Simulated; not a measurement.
# Ru2Cu2O6, PBE with spin-orbit coupling: a self-consistent calculation at fixed positions

Program: an electronic-structure code (development build), plane waves with its own PAW datasets. The cell is a known structure type with other elements put in, at an estimated volume. It was generated, and needn't be a real material.

## Input

Lengths are in Å, energies in eV and positions fractional. Keys for the starting density, mixing and convergence are left out.

```yaml
crystal:
  lattice:
    - [2.484443, 1.434393, 3.980691]
    - [-2.484443, 1.434393, 3.980691]
    - [0.0, -2.868785, 3.980691]
  atoms:
    - { symbol: Ru, position: [0.25, 0.25, 0.25] }
    - { symbol: Ru, position: [0.75, 0.75, 0.75] }
    - { symbol: Cu, position: [0.0, 0.0, 0.0] }
    - { symbol: Cu, position: [0.5, 0.5, 0.5] }
    - { symbol: O, position: [0.7903, 0.7097, 0.25] }
    - { symbol: O, position: [0.25, 0.7903, 0.7097] }
    - { symbol: O, position: [0.7097, 0.25, 0.7903] }
    - { symbol: O, position: [0.2097, 0.2903, 0.75] }
    - { symbol: O, position: [0.75, 0.2097, 0.2903] }
    - { symbol: O, position: [0.2903, 0.75, 0.2097] }
kpoints:
  mp_grid: { grid: [5, 5, 5], shift: [0.5, 0.5, 0.5] }
magnetization:
  noncollinear: true
  spin_orbit: true
scf:
  occupations: { method: fermi_dirac }
hamiltonian:
  pseudopotentials: { kind: paw_fr }
  xc: pbe
basis:
  ecutwfc: 420
```

## Result

- Free energy: -28395.2096 eV per cell, -2839.5210 eV per atom (its zero depends on the PAW datasets)
- Energy extrapolated to zero smearing: -28395.0320 eV per cell
- Valence electrons: 106
- k-points at the start of the run: 19
- Spin: spinor wavefunctions, with every site's spin moment under 0.01 μB

Electrons near each atom are the smooth valence density's integral over a sphere (radii in Å: Ru 1.40, Cu 1.40, O 0.95). The spheres may overlap, only waves up to 11 Å⁻¹ are summed, and the values aren't ionic charges.

| Atom | Electrons |
|---|---|
| Ru 1 | 14.63 |
| Ru 2 | 14.63 |
| Cu 3 | 22.03 |
| Cu 4 | 22.03 |
| O 5 | 5.77 |
| O 6 | 5.77 |
| O 7 | 5.77 |
| O 8 | 5.77 |
| O 9 | 5.77 |
| O 10 | 5.77 |

Long-wave Fourier components of the smooth valence density, as its integral over the cell times exp(-iG·r), in electrons:

| h k l | d, Å | Re | Im |
|---|---|---|---|
| 1 1 0 | 3.491 | 18.0 | 0.00 |
| 0 1 1 | 3.491 | 18.0 | 0.00 |
| 1 0 1 | 3.491 | 18.0 | 0.00 |
| 0 1 -1 | 2.484 | 33.8 | 0.00 |
| 1 0 -1 | 2.484 | 33.8 | 0.00 |
| 1 -1 0 | 2.484 | 33.8 | 0.00 |
| 1 2 1 | 2.453 | 34.4 | 0.00 |
| 2 1 1 | 2.453 | 34.4 | 0.00 |
| 1 1 2 | 2.453 | 34.4 | 0.00 |
| 0 2 1 | 2.108 | -6.36 | 0.00 |
| 1 2 0 | 2.108 | 6.36 | 0.00 |
| 2 0 1 | 2.108 | 6.36 | 0.00 |
| 2 1 0 | 2.108 | -6.36 | 0.00 |
| 0 1 2 | 2.108 | 6.36 | 0.00 |

A later search on this cell and these settings reached a state 39 meV per atom lower, so the state above isn't the ground state.
